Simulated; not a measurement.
# Mo4Ir4In2, HSE06: a self-consistent calculation at fixed positions

Program: an electronic-structure code (development build), plane waves with its own PAW datasets. The cell is a known structure type with other elements put in, at an estimated volume. It was generated, and needn't be a real material.

## Input

Lengths are in Å, energies in eV and positions fractional. Keys for the starting density, mixing and convergence are left out.

```yaml
crystal:
  lattice:
    - [0.0, 5.422429, 0.0]
    - [4.711269, -2.711214, 0.0]
    - [1.764971, 0.0, -7.251202]
  atoms:
    - { symbol: Mo, position: [0.49104, 0.70288, 0.64786] }
    - { symbol: Mo, position: [0.78816, 0.29712, 0.85214] }
    - { symbol: Mo, position: [0.50896, 0.29712, 0.35214] }
    - { symbol: Mo, position: [0.21184, 0.70288, 0.14786] }
    - { symbol: Ir, position: [0.2688, 0.26626, 0.99699] }
    - { symbol: Ir, position: [0.00254, 0.73374, 0.50301] }
    - { symbol: Ir, position: [0.7312, 0.73374, 0.00301] }
    - { symbol: Ir, position: [0.99746, 0.26626, 0.49699] }
    - { symbol: In, position: [0.1345, 0.0, 0.75] }
    - { symbol: In, position: [0.8655, 0.0, 0.25] }
kpoints:
  mp_grid: { grid: [2, 2, 2], shift: [0, 0, 0] }
magnetization:
  spin_polarized: false
scf:
  occupations: { method: fermi_dirac, width: 0.017 }
hamiltonian:
  pseudopotentials: { kind: paw }
  xc: hse06
basis:
  ecutwfc: 420
```

## Result

The hybrid ran on the mesh above. Its free energy and density were then corrected to a 4×4×3 mesh, by adding the change that a PBE run showed between the two meshes.

- Free energy: -78775.3093 eV per cell, -7877.5309 eV per atom (its zero depends on the PAW datasets)
- Valence electrons: 150
- k-points at the start of the run: 6
- Spin: not polarised

Electrons near each atom are the smooth valence density's integral over a sphere (radii in Å: Mo 1.40, Ir 1.40, In 1.40). The spheres may overlap, only waves up to 11 Å⁻¹ are summed, and the values aren't ionic charges.

| Atom | Electrons |
|---|---|
| Mo 1 | 12.16 |
| Mo 2 | 12.16 |
| Mo 3 | 12.16 |
| Mo 4 | 12.16 |
| Ir 5 | 16.19 |
| Ir 6 | 16.19 |
| Ir 7 | 16.19 |
| Ir 8 | 16.19 |
| In 9 | 12.09 |
| In 10 | 12.09 |

Long-wave Fourier components of the smooth valence density, as its integral over the cell times exp(-iG·r), in electrons:

| h k l | d, Å | Re | Im |
|---|---|---|---|
| 1 -1 0 | 4.665 | 21.0 | 0.00 |
| 1 0 0 | 4.665 | 21.0 | 0.00 |
| 0 1 0 | 4.578 | 2.27 | 0.00 |
| 1 -1 -1 | 4.158 | 13.6 | 0.00 |
| 1 0 1 | 4.158 | -13.6 | 0.00 |
| 1 -1 1 | 3.725 | 13.2 | 0.00 |
| 1 0 -1 | 3.725 | -13.2 | 0.00 |
| 0 0 2 | 3.626 | 18.9 | 0.00 |
| 0 1 2 | 3.239 | 13.9 | 0.00 |
| 1 0 2 | 3.046 | -3.48 | 0.00 |
| 1 -1 -2 | 3.046 | -3.48 | 0.00 |
| 2 -1 0 | 2.711 | -11.3 | 0.00 |
| 1 0 -2 | 2.709 | 22.0 | 0.00 |
| 1 -1 2 | 2.709 | 22.0 | 0.00 |

This state isn't known to be the ground state.
